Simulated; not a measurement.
# ZnZr, r2SCAN: a self-consistent calculation at fixed positions

Program: an electronic-structure code (development build), plane waves with its own PAW datasets. The cell matches entry 1540230 of the Crystallography Open Database, at 1.026 times its volume per atom.

## Input

Lengths are in Å, energies in eV and positions fractional. Keys for the starting density, mixing and convergence are left out.

```yaml
crystal:
  lattice:
    - [3.36458194, 0.0, 0.0]
    - [0.0, 3.36458194, 0.0]
    - [0.0, 0.0, 3.36458194]
  atoms:
    - { symbol: Zn, position: [0.0, 0.0, 0.0] }
    - { symbol: Zr, position: [0.5, 0.5, 0.5] }
kpoints:
  mp_grid: { grid: [5, 5, 5], shift: [0.0, 0.0, 0.0] }
magnetization:
  spin_polarized: false
scf:
  occupations: { method: gaussian, width: 0.0336 }
  lower_state_search: "off"
hamiltonian:
  pseudopotentials: { kind: paw }
  xc: r2scan
basis:
  ecutwfc: 500
```

## Result

- Free energy: -7521.3381 eV per cell, -3760.6690 eV per atom (its zero depends on the PAW datasets)
- Energy extrapolated to zero smearing: -7521.3381 eV per cell
- Valence electrons: 24
- k-points at the start of the run: 10
- Spin: not polarised

Electrons near each atom are the smooth valence density's integral over a sphere (radii in Å: Zn 1.40, Zr 1.40). The spheres may overlap, only waves up to 11 Å⁻¹ are summed, and the values aren't ionic charges.

| Atom | Electrons |
|---|---|
| Zn 1 | 11.40 |
| Zr 2 | 9.94 |

Long-wave Fourier components of the smooth valence density, as its integral over the cell times exp(-iG·r), in electrons:

| h k l | d, Å | Re | Im |
|---|---|---|---|
| 0 0 1 | 3.365 | 2.35 | 0.00 |
| 0 1 0 | 3.365 | 2.35 | 0.00 |
| 1 0 0 | 3.365 | 2.35 | 0.00 |
| 0 1 1 | 2.379 | 11.5 | 0.00 |
| 0 1 -1 | 2.379 | 11.5 | 0.00 |
| 1 0 1 | 2.379 | 11.5 | 0.00 |
| 1 0 -1 | 2.379 | 11.5 | 0.00 |
| 1 1 0 | 2.379 | 11.5 | 0.00 |
| 1 -1 0 | 2.379 | 11.5 | 0.00 |
| 1 1 1 | 1.942 | 3.17 | 0.00 |
| 1 1 -1 | 1.942 | 3.17 | 0.00 |
| 1 -1 1 | 1.942 | 3.17 | 0.00 |
| 1 -1 -1 | 1.942 | 3.17 | 0.00 |
| 0 0 2 | 1.682 | 7.68 | 0.00 |

This state isn't known to be the ground state.
